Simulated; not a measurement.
# Hg2Pd2, r2SCANh: a self-consistent calculation at fixed positions

Program: an electronic-structure code (development build), plane waves with its own PAW datasets. The cell matches entry 1539166 of the Crystallography Open Database, at 1.012 times its volume per atom.

## Input

Lengths are in Å, energies in eV and positions fractional. Keys for the starting density, mixing and convergence are left out.

```yaml
crystal:
  lattice:
    - [4.2893857, 0.0, 0.0]
    - [0.0, 4.2893857, 0.0]
    - [0.0, 0.0, 3.72213362]
  atoms:
    - { symbol: Hg, position: [0.0, 0.0, 0.0] }
    - { symbol: Pd, position: [0.0, 0.5, 0.5], spin: 1.0 }
    - { symbol: Pd, position: [0.5, 0.0, 0.5], spin: 1.0 }
    - { symbol: Hg, position: [0.5, 0.5, 0.0] }
kpoints:
  mp_grid: { grid: [3, 3, 3], shift: [0, 0, 0] }
magnetization:
  spin_polarized: true
scf:
  occupations: { method: fermi_dirac }
hamiltonian:
  pseudopotentials: { kind: paw }
  xc: r2scanh
basis:
  ecutwfc: 500
```

## Result

The hybrid ran on the mesh above. Its free energy and density were then corrected to a 4×4×5 mesh, by adding the change that an r2SCAN run showed between the two meshes.

- Free energy: -41625.0054 eV per cell, -10406.2513 eV per atom (its zero depends on the PAW datasets)
- Valence electrons: 76
- k-points at the start of the run: 6
- Spin: collinear, with every site's spin moment under 0.01 μB

Electrons near each atom are the smooth valence density's integral over a sphere (radii in Å: Hg 1.40, Pd 1.40). The spheres may overlap, only waves up to 11 Å⁻¹ are summed, and the values aren't ionic charges.

| Atom | Electrons |
|---|---|
| Hg 1 | 18.72 |
| Pd 2 | 17.31 |
| Pd 3 | 17.31 |
| Hg 4 | 18.72 |

Long-wave Fourier components of the smooth valence density, as its integral over the cell times exp(-iG·r), in electrons:

| h k l | d, Å | Re | Im |
|---|---|---|---|
| 0 0 1 | 3.722 | 2.04 | 0.00 |
| 1 1 0 | 3.033 | 1.65 | 0.00 |
| 1 -1 0 | 3.033 | 1.65 | 0.00 |
| 1 1 1 | 2.351 | 37.9 | 0.00 |
| 1 1 -1 | 2.351 | 37.9 | 0.00 |
| 1 -1 1 | 2.351 | 37.9 | 0.00 |
| 1 -1 -1 | 2.351 | 37.9 | 0.00 |
| 0 2 0 | 2.145 | 33.7 | 0.00 |
| 2 0 0 | 2.145 | 33.7 | 0.00 |
| 0 0 2 | 1.861 | 27.0 | 0.00 |
| 0 2 1 | 1.858 | 0.51 | 0.00 |
| 0 2 -1 | 1.858 | 0.51 | 0.00 |
| 2 0 1 | 1.858 | 0.51 | 0.00 |
| 2 0 -1 | 1.858 | 0.51 | 0.00 |

This state isn't known to be the ground state.
